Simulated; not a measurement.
# V2O2Cl2, a composed functional: a self-consistent calculation at fixed positions

Program: an electronic-structure code (development build), plane waves with its own PAW datasets. The cell is a known structure type with other elements put in, then strained and with its atoms displaced. It was generated, and needn't be a real material.

## Input

Lengths are in Å, energies in eV and positions fractional. Keys for the starting density, mixing and convergence are left out.

```yaml
crystal:
  lattice:
    - [3.652757, 0.118665, 0.052944]
    - [0.106249, 3.366466, 0.008987]
    - [0.11816, 0.022402, 8.358748]
  atoms:
    - { symbol: V, position: [0.227121, 0.285798, 0.116424], spin: 2.0 }
    - { symbol: V, position: [0.728913, 0.745686, 0.917949], spin: -2.0 }
    - { symbol: O, position: [0.272955, 0.69911, 0.948248], spin: 0.0 }
    - { symbol: O, position: [0.763286, 0.25406, 0.043874], spin: 0.0 }
    - { symbol: Cl, position: [0.182394, 0.721965, 0.31432], spin: 0.0 }
    - { symbol: Cl, position: [0.783339, 0.288928, 0.684484], spin: 0.0 }
kpoints:
  mp_grid: { grid: [5, 5, 2], shift: [0, 0, 0] }
magnetization:
  spin_polarized: true
scf:
  occupations: { method: fermi_dirac }
hamiltonian:
  pseudopotentials: { kind: paw }
  xc:
    exchange: hjs_pbesol
    correlation: pbesol
    exx: { coeff: 0.253, omega: 0.257 }
basis:
  ecutwfc: 420
```

## Result

- Free energy: -9050.0212 eV per cell, -1508.3369 eV per atom (its zero depends on the PAW datasets)
- Energy extrapolated to zero smearing: -9050.0204 eV per cell
- Valence electrons: 52
- k-points at the start of the run: 26
- Spin: collinear
- Total spin moment of the cell: about 0.0 μB

Electrons near each atom are the smooth valence density's integral over a sphere (radii in Å: V 1.40, O 0.95, Cl 1.28). The spheres may overlap, only waves up to 11 Å⁻¹ are summed, and the values aren't ionic charges. The spin moments are the program's own, from other spheres that don't overlap.

| Atom | Electrons | Spin moment, μB |
|---|---|---|
| V 1 | 12.79 | 1.38 |
| V 2 | 13.21 | -1.28 |
| O 3 | 5.90 | 0.01 |
| O 4 | 5.89 | -0.01 |
| Cl 5 | 6.28 | -0.01 |
| Cl 6 | 6.20 | 0.01 |

Long-wave Fourier components of the smooth valence density, as its integral over the cell times exp(-iG·r), in electrons:

| h k l | d, Å | Re | Im |
|---|---|---|---|
| 0 0 1 | 8.356 | 25.3 | -1.71 |
| 0 0 2 | 4.178 | 7.96 | -1.10 |
| 1 0 0 | 3.646 | 2.51 | 0.34 |
| 1 0 1 | 3.377 | -15.7 | -1.48 |
| 0 1 0 | 3.361 | -5.61 | 0.06 |
| 1 0 -1 | 3.308 | 12.9 | 3.57 |
| 0 1 1 | 3.123 | -8.08 | 1.50 |
| 0 1 -1 | 3.114 | 3.05 | 0.48 |
| 1 0 2 | 2.787 | -7.35 | 1.21 |
| 0 0 3 | 2.785 | 6.81 | 1.94 |
| 1 0 -2 | 2.709 | 3.49 | 5.42 |
| 0 1 2 | 2.624 | -22.6 | 3.51 |
| 0 1 -2 | 2.614 | 21.3 | 1.69 |
| 1 1 0 | 2.554 | -1.93 | 0.02 |

This state isn't known to be the ground state.
